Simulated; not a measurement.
# RbGa4As3, PBE with spin-orbit coupling: a self-consistent calculation at fixed positions

Program: an electronic-structure code (development build), plane waves with its own PAW datasets. The cell is a known structure type with other elements put in, then strained and with its atoms displaced. It was generated, and needn't be a real material.

## Input

Lengths are in Å, energies in eV and positions fractional. Keys for the starting density, mixing and convergence are left out.

```yaml
crystal:
  lattice:
    - [4.287775, 0.061291, 0.051393]
    - [0.061291, 4.198208, -0.064769]
    - [0.127577, -0.160781, 11.150113]
  atoms:
    - { symbol: Rb, position: [0.020063, 0.002223, 0.508494] }
    - { symbol: Ga, position: [0.010152, 0.496039, 0.154132] }
    - { symbol: Ga, position: [0.523517, 0.990069, 0.15566] }
    - { symbol: Ga, position: [0.016282, 0.486179, 0.840841] }
    - { symbol: Ga, position: [0.480279, 0.018355, 0.823893] }
    - { symbol: As, position: [0.53119, 0.498071, 0.279717] }
    - { symbol: As, position: [0.517613, 0.508112, 0.703833] }
    - { symbol: As, position: [0.012256, 0.040129, 0.003977] }
kpoints:
  mp_grid: { grid: [4, 4, 2], shift: [0.0, 0.0, 0.0] }
magnetization:
  noncollinear: true
  spin_orbit: true
scf:
  occupations: { method: fermi_dirac }
hamiltonian:
  pseudopotentials: { kind: paw_fr }
  xc: pbe
basis:
  ecutwfc: 420
```

## Result

- Free energy: -32969.7800 eV per cell, -4121.2225 eV per atom (its zero depends on the PAW datasets)
- Energy extrapolated to zero smearing: -32969.7166 eV per cell
- Valence electrons: 106
- k-points at the start of the run: 20
- Spin: spinor wavefunctions, with every site's spin moment under 0.01 μB

Electrons near each atom are the smooth valence density's integral over a sphere (radii in Å: Rb 1.40, Ga 1.40, As 1.40). The spheres may overlap, only waves up to 11 Å⁻¹ are summed, and the values aren't ionic charges.

| Atom | Electrons |
|---|---|
| Rb 1 | 7.45 |
| Ga 2 | 12.06 |
| Ga 3 | 12.02 |
| Ga 4 | 11.96 |
| Ga 5 | 12.02 |
| As 6 | 14.16 |
| As 7 | 14.14 |
| As 8 | 14.02 |

Long-wave Fourier components of the smooth valence density, as its integral over the cell times exp(-iG·r), in electrons:

| h k l | d, Å | Re | Im |
|---|---|---|---|
| 0 0 1 | 11.144 | 25.9 | 0.77 |
| 0 0 2 | 5.572 | -23.4 | -5.52 |
| 1 0 0 | 4.285 | -5.99 | 0.53 |
| 0 1 0 | 4.196 | -6.75 | -4.31 |
| 1 0 1 | 4.033 | 16.7 | -2.07 |
| 1 0 -1 | 3.968 | 9.08 | -1.29 |
| 0 1 -1 | 3.966 | 8.99 | -4.57 |
| 0 1 1 | 3.888 | 11.6 | -2.97 |
| 0 0 3 | 3.715 | -18.4 | -2.46 |
| 1 0 2 | 3.437 | 39.0 | -1.73 |
| 0 1 -2 | 3.402 | 30.4 | -2.20 |
| 1 0 -2 | 3.358 | 33.7 | -5.46 |
| 0 1 2 | 3.304 | 34.1 | -2.23 |
| 1 1 0 | 3.043 | -2.70 | -6.14 |

This state isn't known to be the ground state.
